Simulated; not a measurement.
# Fe2Ti2O6, PBE +U: a self-consistent calculation at fixed positions

Program: an electronic-structure code (development build), plane waves with its own PAW datasets. The cell is strained, with displaced atoms. It was generated, and needn't be a real material.

## Input

Lengths are in Å, energies in eV and positions fractional. Keys for the starting density, mixing and convergence are left out.

```yaml
crystal:
  lattice:
    - [5.093635, 0.053324, -0.058425]
    - [-2.500637, 4.502513, 0.042757]
    - [-0.084672, -3.005022, 4.779235]
  atoms:
    - { symbol: Fe, position: [0.33096, 0.721699, 0.04256], spin: 4.0 }
    - { symbol: Fe, position: [0.640488, 0.263748, 0.933277], spin: -4.0 }
    - { symbol: Ti, position: [0.156181, 0.310352, 0.449983], spin: 1.0 }
    - { symbol: Ti, position: [0.901735, 0.749922, 0.590896], spin: -1.0 }
    - { symbol: O, position: [0.58591, 0.525923, 0.753828], spin: 0.0 }
    - { symbol: O, position: [0.214139, 0.737787, 0.723573], spin: 0.0 }
    - { symbol: O, position: [0.973442, 0.182604, 0.733135], spin: 0.0 }
    - { symbol: O, position: [0.43317, 0.480239, 0.271628], spin: 0.0 }
    - { symbol: O, position: [0.730153, 0.232592, 0.280953], spin: 0.0 }
    - { symbol: O, position: [0.048185, 0.819714, 0.294347], spin: 0.0 }
kpoints:
  mp_grid: { grid: [4, 5, 4], shift: [0.5, 0.5, 0.0] }
magnetization:
  spin_polarized: true
scf:
  occupations: { method: cold, width: 0.0525 }
hamiltonian:
  pseudopotentials: { kind: paw }
  xc: pbe
  hubbard:
    projectors: all-electron-ortho-atomic
    sites:
      - { species: Fe, l: d, u_eff: 5.1 }
      - { species: Ti, l: d, u_eff: 4.52 }
basis:
  ecutwfc: 420
```

## Result

- Free energy: -17360.4263 eV per cell, -1736.0426 eV per atom (its zero depends on the PAW datasets)
- Energy extrapolated to zero smearing: -17360.4263 eV per cell
- Valence electrons: 92
- k-points at the start of the run: 40
- Spin: collinear
- Total spin moment of the cell: about 0.0 μB

Electrons near each atom are the smooth valence density's integral over a sphere (radii in Å: Fe 1.40, Ti 1.40, O 0.95). The spheres may overlap, only waves up to 11 Å⁻¹ are summed, and the values aren't ionic charges. The spin moments are the program's own, from other spheres that don't overlap.

| Atom | Electrons | Spin moment, μB |
|---|---|---|
| Fe 1 | 15.46 | 3.29 |
| Fe 2 | 15.18 | -3.43 |
| Ti 3 | 11.62 | -0.01 |
| Ti 4 | 12.10 | 0.03 |
| O 5 | 5.70 | 0.00 |
| O 6 | 5.93 | 0.00 |
| O 7 | 5.80 | 0.01 |
| O 8 | 5.69 | 0.00 |
| O 9 | 5.72 | -0.01 |
| O 10 | 5.74 | 0.01 |

Long-wave Fourier components of the smooth valence density, as its integral over the cell times exp(-iG·r), in electrons:

| h k l | d, Å | Re | Im |
|---|---|---|---|
| 0 0 1 | 4.787 | 4.16 | 4.26 |
| 0 1 -1 | 4.311 | 0.54 | 0.16 |
| 1 0 0 | 4.255 | -1.24 | -3.53 |
| 1 -1 0 | 4.234 | -7.86 | -2.15 |
| 0 1 0 | 3.841 | -12.2 | 0.68 |
| 1 0 -1 | 3.829 | -16.0 | -1.58 |
| 1 -1 1 | 3.714 | -19.2 | 0.28 |
| 1 -1 -1 | 2.813 | -26.1 | -0.72 |
| 0 1 -2 | 2.805 | -22.9 | 1.53 |
| 1 0 1 | 2.778 | -28.0 | 3.31 |
| 1 1 -1 | 2.621 | 19.2 | -2.27 |
| 1 -2 1 | 2.574 | 19.3 | 3.04 |
| 2 -1 0 | 2.546 | 25.0 | 0.88 |
| 1 0 -2 | 2.437 | 1.41 | 0.23 |

This state isn't known to be the ground state.
